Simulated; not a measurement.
# Ca3NP, PBE: a self-consistent calculation at fixed positions

Program: an electronic-structure code (development build), plane waves with its own PAW datasets. The cell is disordered. It was generated, and needn't be a real material.

## Input

Lengths are in Å, energies in eV and positions fractional. Keys for the starting density, mixing and convergence are left out.

```yaml
crystal:
  lattice:
    - [4.915924, -0.085725, 0.178303]
    - [0.007764, 5.398831, 0.456345]
    - [0.59501, -0.859111, 4.47855]
  atoms:
    - { symbol: Ca, position: [0.947993, 0.887782, 0.061612] }
    - { symbol: Ca, position: [0.695818, 0.586638, 0.597485] }
    - { symbol: Ca, position: [0.379541, 0.172828, 0.334941] }
    - { symbol: "N", position: [0.848352, 0.126265, 0.590582] }
    - { symbol: P, position: [0.071302, 0.369349, 0.903193] }
kpoints:
  mp_grid: { grid: [4, 4, 4], shift: [0.5, 0.5, 0.0] }
magnetization:
  spin_polarized: false
scf:
  occupations: { method: fermi_dirac }
  lower_state_search: "off"
hamiltonian:
  pseudopotentials: { kind: paw }
  xc: pbe
basis:
  ecutwfc: 420
```

## Result

- Free energy: -6591.0598 eV per cell, -1318.2120 eV per atom (its zero depends on the PAW datasets)
- Energy extrapolated to zero smearing: -6591.0454 eV per cell
- Valence electrons: 40
- k-points at the start of the run: 32
- Spin: not polarised

Electrons near each atom are the smooth valence density's integral over a sphere (radii in Å: Ca 1.40, N 1.02, P 1.39). The spheres may overlap, only waves up to 11 Å⁻¹ are summed, and the values aren't ionic charges.

| Atom | Electrons |
|---|---|
| Ca 1 | 8.56 |
| Ca 2 | 8.46 |
| Ca 3 | 8.47 |
| N 4 | 4.53 |
| P 5 | 4.39 |

Long-wave Fourier components of the smooth valence density, as its integral over the cell times exp(-iG·r), in electrons:

| h k l | d, Å | Re | Im |
|---|---|---|---|
| 0 1 0 | 5.389 | 3.58 | -3.74 |
| 1 0 0 | 4.850 | 4.87 | 6.43 |
| 0 0 1 | 4.509 | -3.82 | -0.68 |
| 0 1 -1 | 3.649 | 6.34 | 12.1 |
| 1 0 1 | 3.618 | 2.06 | -1.45 |
| 1 1 0 | 3.613 | -2.54 | 1.03 |
| 1 -1 0 | 3.597 | 11.2 | -6.21 |
| 0 1 1 | 3.295 | 1.02 | -1.77 |
| 1 -1 1 | 3.121 | -5.63 | 0.93 |
| 1 0 -1 | 3.057 | 15.1 | -6.18 |
| 1 1 1 | 2.899 | 8.13 | 10.3 |
| 1 1 -1 | 2.746 | -3.73 | 3.07 |
| 0 2 0 | 2.694 | 0.20 | -5.57 |
| 1 -1 -1 | 2.579 | 5.62 | 2.82 |

This state isn't known to be the ground state.
